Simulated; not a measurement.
# O6PGe3, a composed functional: a self-consistent calculation at fixed positions

Program: an electronic-structure code (development build), plane waves with its own PAW datasets. The system is an isolated atom, molecule or cluster in a periodic box.

## Input

Lengths are in Å, energies in eV and positions fractional. Keys for the starting density, mixing and convergence are left out.

```yaml
crystal:
  lattice:
    - [15.497312, 0.0, 0.0]
    - [0.0, 15.753667, 0.0]
    - [0.0, 0.0, 15.92627]
  atoms:
    - { symbol: O, position: [0.568576082, 0.387513282, 0.618106251] }
    - { symbol: O, position: [0.432635497, 0.534229414, 0.363568556] }
    - { symbol: P, position: [0.452456298, 0.548981786, 0.559736174] }
    - { symbol: O, position: [0.459676945, 0.46673364, 0.510204826] }
    - { symbol: O, position: [0.37363195, 0.562306236, 0.615372346] }
    - { symbol: O, position: [0.466094315, 0.623645532, 0.501681456] }
    - { symbol: O, position: [0.533708484, 0.549218595, 0.624192168] }
    - { symbol: Ge, position: [0.404301348, 0.367551943, 0.488049528] }
    - { symbol: Ge, position: [0.62636805, 0.486159725, 0.636431444] }
    - { symbol: Ge, position: [0.499438421, 0.632448057, 0.379769502] }
kpoints:
  mp_grid: { grid: [1, 1, 1], shift: [0.0, 0.0, 0.0] }
magnetization:
  spin_polarized: false
scf:
  occupations: { method: fermi_dirac, width: 0.0638 }
  lower_state_search: "off"
hamiltonian:
  pseudopotentials: { kind: paw }
  xc:
    exchange: { pbe: { weight: 1.0, kappa: 0.479, mu: 0.1166 } }
    correlation: { pbe: { weight: 1.0, beta: 0.0709 } }
basis:
  ecutwfc: 420
```

## Result

- Free energy: -16794.9096 eV per cell, -1679.4910 eV per atom (its zero depends on the PAW datasets)
- Energy extrapolated to zero smearing: -16794.8413 eV per cell
- Valence electrons: 83
- k-points at the start of the run: 1
- Spin: not polarised

Electrons near each atom are the smooth valence density's integral over a sphere (radii in Å: O 0.95, P 1.39, Ge 1.40). The spheres may overlap, only waves up to 11 Å⁻¹ are summed, and the values aren't ionic charges.

| Atom | Electrons |
|---|---|
| O 1 | 5.46 |
| O 2 | 5.42 |
| P 3 | 9.65 |
| O 4 | 5.89 |
| O 5 | 5.76 |
| O 6 | 5.87 |
| O 7 | 5.86 |
| Ge 8 | 12.59 |
| Ge 9 | 13.52 |
| Ge 10 | 12.88 |

Long-wave Fourier components of the smooth valence density, as its integral over the cell times exp(-iG·r), in electrons:

| h k l | d, Å | Re | Im |
|---|---|---|---|
| 0 0 1 | 15.926 | -65.8 | 10.1 |
| 0 1 0 | 15.754 | -68.4 | 4.99 |
| 1 0 0 | 15.497 | -71.6 | -5.12 |
| 0 1 1 | 11.200 | 60.8 | -13.6 |
| 0 1 -1 | 11.200 | 46.2 | 9.54 |
| 1 0 1 | 11.107 | 48.3 | 1.55 |
| 1 0 -1 | 11.107 | 65.8 | 12.9 |
| 1 1 0 | 11.048 | 58.5 | -3.71 |
| 1 -1 0 | 11.048 | 58.4 | 8.80 |
| 1 1 1 | 9.078 | -43.9 | 8.86 |
| 1 1 -1 | 9.078 | -45.9 | -11.2 |
| 1 -1 1 | 9.078 | -31.9 | -3.26 |
| 1 -1 -1 | 9.078 | -62.8 | -12.6 |
| 0 0 2 | 7.963 | 26.2 | -13.6 |

This state isn't known to be the ground state.
